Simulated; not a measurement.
# Sn2S6Li4, r2SCAN: a self-consistent calculation at fixed positions

Program: an electronic-structure code (development build), plane waves with its own PAW datasets. The cell is a known structure type with other elements put in, at an estimated volume, with no exact symmetry. It was generated, and needn't be a real material.

## Input

Lengths are in Å, energies in eV and positions fractional. Keys for the starting density, mixing and convergence are left out.

```yaml
crystal:
  lattice:
    - [-0.03165807, 6.95235133, 0.08449493]
    - [5.99268239, -3.50365374, -0.04678304]
    - [3.82021831, -0.09557728, -6.36747802]
  atoms:
    - { symbol: Sn, position: [0.18366, 0.509876, 0.824234] }
    - { symbol: Sn, position: [0.305731, 0.465045, 0.343977] }
    - { symbol: S, position: [0.173293, 0.204417, 0.750174] }
    - { symbol: S, position: [0.028031, 0.216743, 0.230076] }
    - { symbol: S, position: [0.534218, 0.86016, 0.694759] }
    - { symbol: S, position: [0.339598, 0.900021, 0.216048] }
    - { symbol: S, position: [0.866201, 0.547415, 0.733774] }
    - { symbol: S, position: [0.717865, 0.55705, 0.236209] }
    - { symbol: Li, position: [0.507546, 0.126541, 0.826531] }
    - { symbol: Li, position: [0.613549, 0.103728, 0.334028] }
    - { symbol: Li, position: [0.795785, 0.756011, 0.901455] }
    - { symbol: Li, position: [0.975128, 0.783605, 0.369683] }
kpoints:
  mp_grid: { grid: [3, 4, 3], shift: [0.0, 0.0, 0.0] }
magnetization:
  spin_polarized: false
scf:
  occupations: { method: tetrahedron }
  lower_state_search: "off"
hamiltonian:
  pseudopotentials: { kind: paw }
  xc: r2scan
basis:
  ecutwfc: 500
```

## Result

- Free energy: -18343.7898 eV per cell, -1528.6491 eV per atom (its zero depends on the PAW datasets)
- Valence electrons: 76
- k-points at the start of the run: 19
- Spin: not polarised

Electrons near each atom are the smooth valence density's integral over a sphere (radii in Å: Sn 1.40, S 1.32, Li 1.40). The spheres may overlap, only waves up to 11 Å⁻¹ are summed, and the values aren't ionic charges.

| Atom | Electrons |
|---|---|
| Sn 1 | 12.47 |
| Sn 2 | 12.17 |
| S 3 | 5.35 |
| S 4 | 5.41 |
| S 5 | 5.52 |
| S 6 | 5.31 |
| S 7 | 5.37 |
| S 8 | 5.30 |
| Li 9 | 2.66 |
| Li 10 | 3.04 |
| Li 11 | 3.00 |
| Li 12 | 3.07 |

Long-wave Fourier components of the smooth valence density, as its integral over the cell times exp(-iG·r), in electrons:

| h k l | d, Å | Re | Im |
|---|---|---|---|
| 0 0 1 | 6.363 | -1.15 | 0.23 |
| 1 0 0 | 5.765 | 1.39 | -16.7 |
| 1 -1 0 | 5.739 | 0.15 | 14.8 |
| 0 1 1 | 5.661 | -1.97 | -1.37 |
| 0 1 0 | 5.123 | -17.6 | 0.39 |
| 1 -1 -1 | 5.120 | -0.70 | 6.01 |
| 1 0 1 | 4.994 | 4.17 | 6.05 |
| 1 0 -1 | 3.793 | 3.18 | -3.50 |
| 1 -1 1 | 3.728 | -5.15 | -7.91 |
| 0 1 2 | 3.684 | 9.93 | -11.5 |
| 2 -1 0 | 3.475 | 25.2 | -0.79 |
| 1 -2 -1 | 3.471 | 7.58 | -24.3 |
| 1 1 1 | 3.441 | -5.38 | -15.9 |
| 0 1 -1 | 3.255 | 2.31 | 2.22 |

This state isn't known to be the ground state.
